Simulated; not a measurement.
# Li2CaF8Hf, PBE with spin-orbit coupling: a self-consistent calculation at fixed positions

Program: an electronic-structure code (development build), plane waves with its own PAW datasets. The cell is strained, with displaced atoms. It was generated, and needn't be a real material.

## Input

Lengths are in Å, energies in eV and positions fractional. Keys for the starting density, mixing and convergence are left out.

```yaml
crystal:
  lattice:
    - [0.010415, 5.199037, 0.003795]
    - [5.243855, 0.010415, 0.022578]
    - [2.603866, 2.600814, -5.377806]
  atoms:
    - { symbol: Li, position: [0.473152, 0.468781, 0.990059] }
    - { symbol: Ca, position: [0.007301, 0.964396, 0.986625] }
    - { symbol: F, position: [0.55791, 0.635037, 0.183006] }
    - { symbol: F, position: [0.337252, 0.699892, 0.801635] }
    - { symbol: F, position: [0.288688, 0.094995, 0.215175] }
    - { symbol: F, position: [0.884817, 0.426326, 0.792427] }
    - { symbol: F, position: [0.973352, 0.588163, 0.386299] }
    - { symbol: F, position: [0.41566, 0.365533, 0.617345] }
    - { symbol: F, position: [0.62773, 0.010812, 0.362077] }
    - { symbol: F, position: [0.022918, 0.01905, 0.631645] }
    - { symbol: Hf, position: [0.219082, 0.75505, 0.525384] }
    - { symbol: Li, position: [0.786037, 0.205749, 0.48259] }
kpoints:
  mp_grid: { grid: [4, 4, 4], shift: [0.0, 0.0, 0.0] }
magnetization:
  noncollinear: true
  spin_orbit: true
scf:
  occupations: { method: fermi_dirac }
hamiltonian:
  pseudopotentials: { kind: paw_fr }
  xc: pbe
basis:
  ecutwfc: 420
```

## Result

- Free energy: -24451.4384 eV per cell, -2037.6199 eV per atom (its zero depends on the PAW datasets)
- Energy extrapolated to zero smearing: -24451.4384 eV per cell
- Valence electrons: 98
- k-points at the start of the run: 36
- Spin: spinor wavefunctions, with every site's spin moment under 0.01 μB

Electrons near each atom are the smooth valence density's integral over a sphere (radii in Å: Li 1.40, Ca 1.40, F 0.96, Hf 1.40). The spheres may overlap, only waves up to 11 Å⁻¹ are summed, and the values aren't ionic charges.

| Atom | Electrons |
|---|---|
| Li 1 | 3.94 |
| Ca 2 | 8.40 |
| F 3 | 6.69 |
| F 4 | 6.79 |
| F 5 | 6.78 |
| F 6 | 6.75 |
| F 7 | 6.73 |
| F 8 | 6.71 |
| F 9 | 6.75 |
| F 10 | 6.84 |
| Hf 11 | 24.40 |
| Li 12 | 3.42 |

Long-wave Fourier components of the smooth valence density, as its integral over the cell times exp(-iG·r), in electrons:

| h k l | d, Å | Re | Im |
|---|---|---|---|
| 0 0 1 | 5.391 | -24.7 | 4.03 |
| 0 1 0 | 4.732 | 2.49 | 22.1 |
| 0 1 1 | 4.700 | -0.26 | -21.1 |
| 1 0 0 | 4.686 | 6.15 | -23.0 |
| 1 0 1 | 4.680 | 3.76 | 25.6 |
| 1 1 1 | 3.699 | -10.2 | 6.46 |
| 1 -1 0 | 3.685 | -11.8 | -6.96 |
| 1 1 0 | 3.060 | 25.3 | -0.39 |
| 1 -1 1 | 3.049 | 21.0 | 0.67 |
| 1 1 2 | 3.040 | 21.0 | 0.51 |
| 1 -1 -1 | 3.035 | 26.5 | 7.48 |
| 0 1 -1 | 2.976 | -0.86 | -3.97 |
| 1 0 -1 | 2.958 | -10.5 | 4.47 |
| 1 0 2 | 2.954 | -2.74 | -5.79 |

This state isn't known to be the ground state.
